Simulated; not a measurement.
# Br4Be2, LDA: a self-consistent calculation at fixed positions

Program: an electronic-structure code (development build), plane waves with its own PAW datasets. The cell is a slab in vacuum. It was generated, and needn't be a real material.

## Input

Lengths are in Å, energies in eV and positions fractional. Keys for the starting density, mixing and convergence are left out.

```yaml
crystal:
  lattice:
    - [5.869551, 0.0, 0.0]
    - [2.788203, -5.707099, 0.0]
    - [0.0, 0.0, 20.25878111]
  atoms:
    - { symbol: Br, position: [0.202883, 0.925278, 0.45135711] }
    - { symbol: Br, position: [0.663544, 0.262144, 0.4013831] }
    - { symbol: Br, position: [0.938072, 0.499113, 0.51980601] }
    - { symbol: Br, position: [0.701222, 0.157599, 0.56983661] }
    - { symbol: Be, position: [0.874528, 0.209735, 0.48444325] }
    - { symbol: Be, position: [0.753952, 0.460838, 0.5986169] }
kpoints:
  mp_grid: { grid: [4, 3, 1], shift: [0.5, 0.5, 0.0] }
magnetization:
  spin_polarized: false
scf:
  occupations: { method: fermi_dirac }
hamiltonian:
  pseudopotentials: { kind: paw }
  xc: lda
basis:
  ecutwfc: 420
efield:
  axis: 3
  dipole_correction: true
```

## Result

- Free energy: -10953.1369 eV per cell, -1825.5228 eV per atom (its zero depends on the PAW datasets)
- Energy extrapolated to zero smearing: -10953.0533 eV per cell
- Valence electrons: 32
- k-points at the start of the run: 6
- Spin: not polarised

Electrons near each atom are the smooth valence density's integral over a sphere (radii in Å: Br 1.40, Be 1.31). The spheres may overlap, only waves up to 11 Å⁻¹ are summed, and the values aren't ionic charges.

| Atom | Electrons |
|---|---|
| Br 1 | 6.06 |
| Br 2 | 6.08 |
| Br 3 | 6.18 |
| Br 4 | 6.15 |
| Be 5 | 2.68 |
| Be 6 | 1.83 |

Long-wave Fourier components of the smooth valence density, as its integral over the cell times exp(-iG·r), in electrons:

| h k l | d, Å | Re | Im |
|---|---|---|---|
| 0 0 1 | 20.259 | -28.7 | -1.52 |
| 0 0 2 | 10.129 | 20.2 | 2.19 |
| 0 0 3 | 6.753 | -9.97 | -1.65 |
| 0 1 0 | 5.707 | 1.33 | -9.23 |
| 0 1 1 | 5.493 | -1.50 | 6.38 |
| 0 1 -1 | 5.493 | -0.72 | 8.94 |
| 1 0 0 | 5.274 | 2.98 | 8.38 |
| 1 1 0 | 5.165 | 8.18 | -1.08 |
| 1 0 1 | 5.104 | -5.19 | -5.93 |
| 1 0 -1 | 5.104 | -1.67 | -7.91 |
| 0 0 4 | 5.065 | 1.55 | 0.26 |
| 1 1 1 | 5.005 | -7.41 | -1.38 |
| 1 1 -1 | 5.005 | -5.95 | 4.36 |
| 0 1 2 | 4.972 | 0.58 | -1.36 |

This state isn't known to be the ground state.
